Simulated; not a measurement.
# Nd3FeSm, LDA +U with spin-orbit coupling: a self-consistent calculation at fixed positions

Program: an electronic-structure code (development build), plane waves with its own PAW datasets. The cell is a known structure type with other elements put in, at an estimated volume. It was generated, and needn't be a real material.

## Input

Lengths are in Å, energies in eV and positions fractional. Keys for the starting density, mixing and convergence are left out.

```yaml
crystal:
  lattice:
    - [5.21797975, 0.0, 0.0]
    - [0.0, 5.21797975, 0.0]
    - [0.0, 0.0, 5.21797975]
  atoms:
    - { symbol: Nd, position: [0.0, 0.5, 0.5], spin: 3, spin_axis: [0.43113, 0.03754, -0.90151] }
    - { symbol: Nd, position: [0.5, 0.0, 0.5], spin: 3, spin_axis: [0.43113, 0.03754, -0.90151] }
    - { symbol: Nd, position: [0.5, 0.5, 0.0], spin: 3, spin_axis: [0.43113, 0.03754, -0.90151] }
    - { symbol: Fe, position: [0.5, 0.5, 0.5], spin: 4, spin_axis: [0.43113, 0.03754, -0.90151] }
    - { symbol: Sm, position: [0.0, 0.0, 0.0], spin: 5, spin_axis: [0.43113, 0.03754, -0.90151] }
kpoints:
  mp_grid: { grid: [4, 4, 4], shift: [0.0, 0.0, 0.0] }
magnetization:
  noncollinear: true
  spin_orbit: true
scf:
  occupations: { method: fermi_dirac, width: 0.0257 }
hamiltonian:
  pseudopotentials: { kind: paw_fr }
  xc: lda
  hubbard:
    projectors: all-electron-ortho-atomic
    sites:
      - { species: Fe, l: d, u: 1.83, j: 0.84 }
      - { species: Nd, l: f, u: 7.56, j: 0.44 }
basis:
  ecutwfc: 420
```

## Result

- Free energy: -33926.7364 eV per cell, -6785.3473 eV per atom (its zero depends on the PAW datasets)
- Energy extrapolated to zero smearing: -33926.7188 eV per cell
- Valence electrons: 74
- k-points at the start of the run: 36
- Spin: spinor wavefunctions
- Total spin moment of the cell: about (7.6, 3.4, -11.5) μB

Electrons near each atom are the smooth valence density's integral over a sphere (radii in Å: Nd 1.40, Fe 1.40, Sm 1.40). The spheres may overlap, only waves up to 11 Å⁻¹ are summed, and the values aren't ionic charges. The spin moments are the program's own, under a smooth weight round each atom that overlaps its neighbours', so an atom can show some of a neighbour's spin and they needn't add up to the total.

| Atom | Electrons | Spin moment (x, y, z), μB |
|---|---|---|
| Nd 1 | 11.65 | 1.51, 0.16, -2.00 |
| Nd 2 | 11.65 | 0.42, 1.35, -2.06 |
| Nd 3 | 11.65 | 1.82, 0.16, -1.71 |
| Fe 4 | 16.20 | -0.23, -0.09, 0.35 |
| Sm 5 | 13.76 | 2.95, 1.27, -4.35 |

Eigenvalues of the Hubbard occupation matrices (spin and orbital together):

- Nd 1 4f: 0.00 0.00 0.00 0.00 0.00 0.01 0.01 0.01 0.01 0.01 0.01 1.00 1.00 1.00
- Nd 2 4f: 0.00 0.00 0.00 0.00 0.00 0.01 0.01 0.01 0.01 0.01 0.01 1.00 1.00 1.00
- Nd 3 4f: 0.00 0.00 0.00 0.00 0.00 0.01 0.01 0.01 0.01 0.01 0.01 1.00 1.00 1.00
- Fe 4 3d: 0.60 0.61 0.61 0.70 0.71 0.71 0.74 0.75 0.85 0.85

Long-wave Fourier components of the smooth valence density, as its integral over the cell times exp(-iG·r), in electrons:

| h k l | d, Å | Re | Im |
|---|---|---|---|
| 0 0 1 | 5.218 | -12.2 | 0.00 |
| 0 1 0 | 5.218 | -12.2 | 0.00 |
| 1 0 0 | 5.218 | -12.2 | 0.00 |
| 0 1 1 | 3.690 | 15.0 | 0.00 |
| 0 1 -1 | 3.690 | 15.0 | 0.00 |
| 1 0 1 | 3.690 | 15.0 | 0.00 |
| 1 0 -1 | 3.690 | 15.0 | 0.00 |
| 1 1 0 | 3.690 | 15.0 | 0.00 |
| 1 -1 0 | 3.690 | 15.0 | 0.00 |
| 1 1 1 | 3.013 | 16.7 | 0.00 |
| 1 1 -1 | 3.013 | 16.7 | 0.00 |
| 1 -1 1 | 3.013 | 16.7 | 0.00 |
| 1 -1 -1 | 3.013 | 16.7 | 0.00 |
| 0 0 2 | 2.609 | 34.2 | 0.00 |

This state isn't known to be the ground state. An open f shell has many self-consistent states, and a run often ends in a higher one.
